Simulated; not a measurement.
# Ir2Y4Sb6, r2SCAN: a self-consistent calculation at fixed positions

Program: an electronic-structure code (development build), plane waves with its own PAW datasets. The cell is a known structure type with other elements put in, at an estimated volume. It was generated, and needn't be a real material.

## Input

Lengths are in Å, energies in eV and positions fractional. Keys for the starting density, mixing and convergence are left out.

```yaml
crystal:
  lattice:
    - [6.024857, 0.0, 0.0]
    - [-3.012429, 5.217685, 0.0]
    - [0.0, 0.0, 9.221209]
  atoms:
    - { symbol: Ir, position: [0.0, 0.0, 0.0] }
    - { symbol: Ir, position: [0.0, 0.0, 0.5] }
    - { symbol: "Y", position: [0.66667, 0.33333, 0.55235] }
    - { symbol: "Y", position: [0.33334, 0.66667, 0.05235] }
    - { symbol: "Y", position: [0.66667, 0.33333, 0.94765] }
    - { symbol: "Y", position: [0.33333, 0.66666, 0.44765] }
    - { symbol: Sb, position: [0.3178, 0.1589, 0.25] }
    - { symbol: Sb, position: [0.1589, 0.3178, 0.75] }
    - { symbol: Sb, position: [0.8411, 0.1589, 0.25] }
    - { symbol: Sb, position: [0.6822, 0.8411, 0.75] }
    - { symbol: Sb, position: [0.8411, 0.6822, 0.25] }
    - { symbol: Sb, position: [0.1589, 0.8411, 0.75] }
kpoints:
  mp_grid: { grid: [4, 4, 2], shift: [0.0, 0.0, 0.5] }
magnetization:
  spin_polarized: false
scf:
  occupations: { method: fermi_dirac, width: 0.105 }
  lower_state_search: "off"
hamiltonian:
  pseudopotentials: { kind: paw }
  xc: r2scan
basis:
  ecutwfc: 500
```

## Result

- Free energy: -78334.6070 eV per cell, -6527.8839 eV per atom (its zero depends on the PAW datasets)
- Energy extrapolated to zero smearing: -78334.4290 eV per cell
- Valence electrons: 168
- k-points at the start of the run: 4
- Spin: not polarised

Electrons near each atom are the smooth valence density's integral over a sphere (radii in Å: Ir 1.40, Y 1.40, Sb 1.40). The spheres may overlap, only waves up to 11 Å⁻¹ are summed, and the values aren't ionic charges.

| Atom | Electrons |
|---|---|
| Ir 1 | 15.94 |
| Ir 2 | 15.94 |
| Y 3 | 8.79 |
| Y 4 | 8.79 |
| Y 5 | 8.79 |
| Y 6 | 8.79 |
| Sb 7 | 13.22 |
| Sb 8 | 13.22 |
| Sb 9 | 13.22 |
| Sb 10 | 13.22 |
| Sb 11 | 13.22 |
| Sb 12 | 13.22 |

Long-wave Fourier components of the smooth valence density, as its integral over the cell times exp(-iG·r), in electrons:

| h k l | d, Å | Re | Im |
|---|---|---|---|
| 0 1 0 | 5.218 | 28.4 | 0.00 |
| 1 -1 0 | 5.218 | 28.4 | 0.00 |
| 1 0 0 | 5.218 | 28.4 | 0.00 |
| 0 0 2 | 4.611 | -18.9 | 0.00 |
| 1 -1 1 | 4.541 | -9.42 | 0.00 |
| 1 -1 -1 | 4.541 | 9.42 | 0.00 |
| 0 1 1 | 4.541 | -9.42 | 0.00 |
| 0 1 -1 | 4.541 | 9.42 | 0.00 |
| 1 0 1 | 4.541 | 9.42 | 0.00 |
| 1 0 -1 | 4.541 | -9.42 | 0.00 |
| 0 1 2 | 3.455 | 0.16 | 0.00 |
| 0 1 -2 | 3.455 | 0.16 | 0.00 |
| 1 0 2 | 3.455 | 0.16 | 0.00 |
| 1 0 -2 | 3.455 | 0.16 | 0.00 |

This state isn't known to be the ground state.
